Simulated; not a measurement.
# Si4Er4Ni4, PBE: a self-consistent calculation at fixed positions

Program: an electronic-structure code (development build), plane waves with its own PAW datasets. The cell is a known structure type with other elements put in, then strained and with its atoms displaced. It was generated, and needn't be a real material.

## Input

Lengths are in Å, energies in eV and positions fractional. Keys for the starting density, mixing and convergence are left out.

```yaml
crystal:
  lattice:
    - [6.730673, -0.026413, -0.055095]
    - [-0.016659, 4.169214, 0.005826]
    - [-0.059841, 0.010033, 7.073846]
  atoms:
    - { symbol: Si, position: [0.295561, 0.246133, 0.418341] }
    - { symbol: Si, position: [0.179258, 0.737355, 0.935474] }
    - { symbol: Si, position: [0.783501, 0.25298, 0.093023] }
    - { symbol: Si, position: [0.711282, 0.758969, 0.58283] }
    - { symbol: Er, position: [0.977859, 0.266166, 0.709216] }
    - { symbol: Er, position: [0.48722, 0.733264, 0.19765] }
    - { symbol: Er, position: [0.497333, 0.26059, 0.777977] }
    - { symbol: Er, position: [0.001585, 0.698926, 0.2947] }
    - { symbol: Ni, position: [0.202474, 0.252536, 0.092888] }
    - { symbol: Ni, position: [0.310705, 0.736262, 0.581807] }
    - { symbol: Ni, position: [0.672957, 0.242954, 0.397353] }
    - { symbol: Ni, position: [0.773711, 0.731914, 0.919133] }
kpoints:
  mp_grid: { grid: [3, 4, 3], shift: [0.5, 0.0, 0.5] }
magnetization:
  spin_polarized: false
scf:
  occupations: { method: fermi_dirac }
  lower_state_search: "off"
hamiltonian:
  pseudopotentials: { kind: paw }
  xc: pbe
basis:
  ecutwfc: 420
```

## Result

- Free energy: -74254.1475 eV per cell, -6187.8456 eV per atom (its zero depends on the PAW datasets)
- Energy extrapolated to zero smearing: -74253.0632 eV per cell
- Valence electrons: 176
- k-points at the start of the run: 19
- Spin: not polarised

Electrons near each atom are the smooth valence density's integral over a sphere (radii in Å: Si 1.40, Er 1.40, Ni 1.38). The spheres may overlap, only waves up to 11 Å⁻¹ are summed, and the values aren't ionic charges.

| Atom | Electrons |
|---|---|
| Si 1 | 3.60 |
| Si 2 | 3.48 |
| Si 3 | 3.54 |
| Si 4 | 3.52 |
| Er 5 | 20.11 |
| Er 6 | 20.19 |
| Er 7 | 20.15 |
| Er 8 | 20.17 |
| Ni 9 | 17.90 |
| Ni 10 | 17.77 |
| Ni 11 | 17.88 |
| Ni 12 | 17.85 |

Long-wave Fourier components of the smooth valence density, as its integral over the cell times exp(-iG·r), in electrons:

| h k l | d, Å | Re | Im |
|---|---|---|---|
| 0 0 1 | 7.073 | 0.04 | -2.57 |
| 1 0 0 | 6.730 | -6.46 | 0.74 |
| 1 0 -1 | 4.917 | 5.22 | 2.02 |
| 1 0 1 | 4.836 | -3.20 | 1.01 |
| 0 1 0 | 4.169 | -12.9 | -0.98 |
| 0 1 1 | 3.596 | 26.6 | 4.00 |
| 0 1 -1 | 3.587 | -27.1 | -0.34 |
| 1 -1 0 | 3.557 | -5.60 | 1.25 |
| 0 0 2 | 3.537 | -26.9 | -3.47 |
| 1 1 0 | 3.532 | -2.77 | -0.35 |
| 2 0 0 | 3.365 | 12.5 | 0.78 |
| 1 -1 -1 | 3.192 | 43.7 | -1.10 |
| 1 1 -1 | 3.168 | -41.6 | -9.72 |
| 1 -1 1 | 3.163 | 40.8 | 5.06 |

This state isn't known to be the ground state.
